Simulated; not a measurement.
# Ga4ErV2, PBE with spin-orbit coupling: a self-consistent calculation at fixed positions

Program: an electronic-structure code (development build), plane waves with its own PAW datasets. The cell is strained, with displaced atoms. It was generated, and needn't be a real material.

## Input

Lengths are in Å, energies in eV and positions fractional. Keys for the starting density, mixing and convergence are left out.

```yaml
crystal:
  lattice:
    - [0.030592, 0.019207, 5.241737]
    - [3.298071, -3.329822, 2.628026]
    - [3.30829, 3.370632, -2.589561]
  atoms:
    - { symbol: Ga, position: [0.29383, 0.008032, 0.613675] }
    - { symbol: Ga, position: [0.316116, 0.396205, 0.010103] }
    - { symbol: Ga, position: [0.713844, 0.990773, 0.378225] }
    - { symbol: Ga, position: [0.695629, 0.604873, 4.5e-05] }
    - { symbol: Er, position: [0.990374, 0.018672, 0.992255] }
    - { symbol: V, position: [0.743583, 0.501475, 0.499889] }
    - { symbol: V, position: [0.26062, 0.497877, 0.511779] }
kpoints:
  mp_grid: { grid: [4, 4, 4], shift: [0.0, 0.0, 0.5] }
magnetization:
  noncollinear: true
  spin_orbit: true
scf:
  occupations: { method: fermi_dirac }
hamiltonian:
  pseudopotentials: { kind: paw_fr }
  xc: pbe
basis:
  ecutwfc: 420
```

## Result

- Free energy: -33060.5054 eV per cell, -4722.9293 eV per atom (its zero depends on the PAW datasets)
- Energy extrapolated to zero smearing: -33060.2138 eV per cell
- Valence electrons: 100
- k-points at the start of the run: 32
- Spin: spinor wavefunctions, with every site's spin moment under 0.01 μB

Electrons near each atom are the smooth valence density's integral over a sphere (radii in Å: Ga 1.40, Er 1.40, V 1.40). The spheres may overlap, only waves up to 11 Å⁻¹ are summed, and the values aren't ionic charges.

| Atom | Electrons |
|---|---|
| Ga 1 | 12.27 |
| Ga 2 | 12.28 |
| Ga 3 | 12.29 |
| Ga 4 | 12.31 |
| Er 5 | 20.07 |
| V 6 | 12.14 |
| V 7 | 12.14 |

Long-wave Fourier components of the smooth valence density, as its integral over the cell times exp(-iG·r), in electrons:

| h k l | d, Å | Re | Im |
|---|---|---|---|
| 0 0 1 | 4.739 | 2.46 | 0.56 |
| 0 1 0 | 4.682 | 1.13 | -2.03 |
| 1 0 0 | 4.147 | 3.14 | 1.48 |
| 1 1 0 | 4.129 | 6.03 | -0.63 |
| 1 1 -1 | 4.118 | 1.82 | -1.37 |
| 1 0 -1 | 4.083 | 0.55 | 0.74 |
| 0 1 -1 | 3.360 | 3.47 | -1.98 |
| 0 1 1 | 3.303 | 4.22 | -1.53 |
| 1 0 1 | 2.623 | 21.8 | 1.86 |
| 2 1 -1 | 2.621 | 31.7 | -2.70 |
| 1 1 1 | 2.605 | 22.3 | 0.32 |
| 1 1 -2 | 2.597 | 22.2 | -3.27 |
| 1 -1 0 | 2.592 | 24.8 | 1.91 |
| 1 2 -1 | 2.589 | 20.1 | -2.79 |

A later search on this cell and these settings reached a state 119 meV per atom lower, so the state above isn't the ground state. An open f shell has many self-consistent states, and a run often ends in a higher one.
